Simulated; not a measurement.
# Zr5Al2Fe, PBE: a self-consistent calculation at fixed positions

Program: an electronic-structure code (development build), plane waves with its own PAW datasets. The cell is a crystal's, with a point defect. It was generated, and needn't be a real material.

## Input

Lengths are in Å, energies in eV and positions fractional. Keys for the starting density, mixing and convergence are left out.

```yaml
crystal:
  lattice:
    - [8.069675, 0.134523, -0.161929]
    - [-3.918337, 6.761995, -0.040237]
    - [-0.068697, -0.059374, 3.37434]
  atoms:
    - { symbol: Zr, position: [0.765822, 0.764762, 0.513378] }
    - { symbol: Zr, position: [0.974437, 0.233017, 0.51787] }
    - { symbol: Al, position: [0.341537, 0.652883, 0.466543] }
    - { symbol: Al, position: [0.660137, 0.340635, 0.487934] }
    - { symbol: Fe, position: [0.014824, 0.017017, 0.011213] }
    - { symbol: Zr, position: [0.601604, 0.983605, 0.003641] }
    - { symbol: Zr, position: [0.402039, 0.414703, 0.030947] }
    - { symbol: Zr, position: [0.004199, 0.60899, 0.987128] }
kpoints:
  mp_grid: { grid: [3, 3, 5], shift: [0.5, 0.5, 0.5] }
magnetization:
  spin_polarized: false
scf:
  occupations: { method: gaussian, width: 0.2292 }
  lower_state_search: "off"
hamiltonian:
  pseudopotentials: { kind: paw }
  xc: pbe
basis:
  ecutwfc: 420
```

## Result

- Free energy: -26474.2187 eV per cell, -3309.2773 eV per atom (its zero depends on the PAW datasets)
- Energy extrapolated to zero smearing: -26474.1002 eV per cell
- Valence electrons: 82
- k-points at the start of the run: 23
- Spin: not polarised

Electrons near each atom are the smooth valence density's integral over a sphere (radii in Å: Zr 1.40, Al 1.40, Fe 1.40). The spheres may overlap, only waves up to 11 Å⁻¹ are summed, and the values aren't ionic charges.

| Atom | Electrons |
|---|---|
| Zr 1 | 10.11 |
| Zr 2 | 10.14 |
| Al 3 | 2.22 |
| Al 4 | 2.08 |
| Fe 5 | 15.73 |
| Zr 6 | 9.94 |
| Zr 7 | 9.99 |
| Zr 8 | 9.90 |

Long-wave Fourier components of the smooth valence density, as its integral over the cell times exp(-iG·r), in electrons:

| h k l | d, Å | Re | Im |
|---|---|---|---|
| 1 0 0 | 7.042 | 17.3 | 10.6 |
| 1 -1 0 | 6.844 | 17.4 | 12.0 |
| 0 1 0 | 6.823 | 7.81 | 0.68 |
| 2 -1 0 | 4.031 | 3.85 | -2.92 |
| 1 1 0 | 4.018 | 0.33 | 7.55 |
| 1 -2 0 | 3.907 | -1.97 | 10.7 |
| 2 0 0 | 3.521 | 22.5 | 0.99 |
| 2 -2 0 | 3.422 | 20.0 | 0.61 |
| 0 2 0 | 3.412 | 9.49 | -2.15 |
| 0 0 1 | 3.371 | 16.8 | -0.71 |
| 1 0 -1 | 3.104 | 3.35 | -9.59 |
| 0 1 -1 | 3.064 | 7.79 | 0.23 |
| 1 -1 -1 | 3.044 | 3.23 | -3.05 |
| 1 -1 1 | 3.005 | 3.08 | -6.32 |

This state isn't known to be the ground state.
